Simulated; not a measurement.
# O6Ga2In2, a composed functional: a self-consistent calculation at fixed positions

Program: an electronic-structure code (development build), plane waves with its own PAW datasets. The cell is strained, with displaced atoms. It was generated, and needn't be a real material.

## Input

Lengths are in Å, energies in eV and positions fractional. Keys for the starting density, mixing and convergence are left out.

```yaml
crystal:
  lattice:
    - [1.609903, 2.891373, 0.086843]
    - [-1.694442, 2.940181, 0.070228]
    - [0.060429, 0.329836, 12.153849]
  atoms:
    - { symbol: O, position: [0.387209, 0.24052, 0.097379] }
    - { symbol: O, position: [0.672662, 0.695789, 0.593848] }
    - { symbol: O, position: [0.320055, 0.357291, 0.400961] }
    - { symbol: O, position: [0.676408, 0.616835, 0.926067] }
    - { symbol: O, position: [0.896527, 0.984051, 0.24277] }
    - { symbol: O, position: [0.975707, 0.025492, 0.74511] }
    - { symbol: Ga, position: [0.26501, 0.396648, 0.257079] }
    - { symbol: Ga, position: [0.669792, 0.654199, 0.748155] }
    - { symbol: In, position: [0.015562, 0.001969, 0.997767] }
    - { symbol: In, position: [0.001358, 0.002686, 0.507436] }
kpoints:
  mp_grid: { grid: [6, 6, 2], shift: [0.5, 0.5, 0.5] }
magnetization:
  spin_polarized: false
scf:
  occupations: { method: fermi_dirac }
  lower_state_search: "off"
hamiltonian:
  pseudopotentials: { kind: paw }
  xc: { exchange: r2scan, correlation: pbesol }
basis:
  ecutwfc: 500
```

## Result

- Free energy: -22254.1837 eV per cell, -2225.4184 eV per atom (its zero depends on the PAW datasets)
- Energy extrapolated to zero smearing: -22254.1814 eV per cell
- Valence electrons: 88
- k-points at the start of the run: 36
- Spin: not polarised

Electrons near each atom are the smooth valence density's integral over a sphere (radii in Å: O 0.95, Ga 1.40, In 1.40). The spheres may overlap, only waves up to 11 Å⁻¹ are summed, and the values aren't ionic charges.

| Atom | Electrons |
|---|---|
| O 1 | 5.74 |
| O 2 | 5.82 |
| O 3 | 5.78 |
| O 4 | 5.80 |
| O 5 | 5.87 |
| O 6 | 5.82 |
| Ga 7 | 13.63 |
| Ga 8 | 12.88 |
| In 9 | 11.72 |
| In 10 | 11.42 |

Long-wave Fourier components of the smooth valence density, as the integral over the cell of the density times exp(-iG·r), in electrons:

| h k l | d, Å | Re | Im |
|---|---|---|---|
| 0 0 1 | 12.140 | -0.12 | -0.24 |
| 0 0 2 | 6.070 | -3.06 | -1.53 |
| 0 0 3 | 4.047 | 3.69 | 1.78 |
| 0 0 4 | 3.035 | 30.1 | 0.21 |
| 1 1 0 | 2.912 | 4.47 | 1.29 |
| 0 1 0 | 2.910 | 4.28 | 0.77 |
| 1 1 1 | 2.867 | 27.1 | 0.62 |
| 0 1 1 | 2.841 | -18.3 | 0.16 |
| 1 0 0 | 2.837 | 8.02 | 2.56 |
| 0 1 -1 | 2.819 | 20.5 | -2.91 |
| 1 1 -1 | 2.797 | -25.2 | -5.38 |
| 1 0 1 | 2.785 | -23.2 | -0.25 |
| 1 0 -1 | 2.741 | 20.6 | 2.05 |
| 1 1 2 | 2.683 | 10.2 | -3.25 |

This state isn't known to be the ground state.
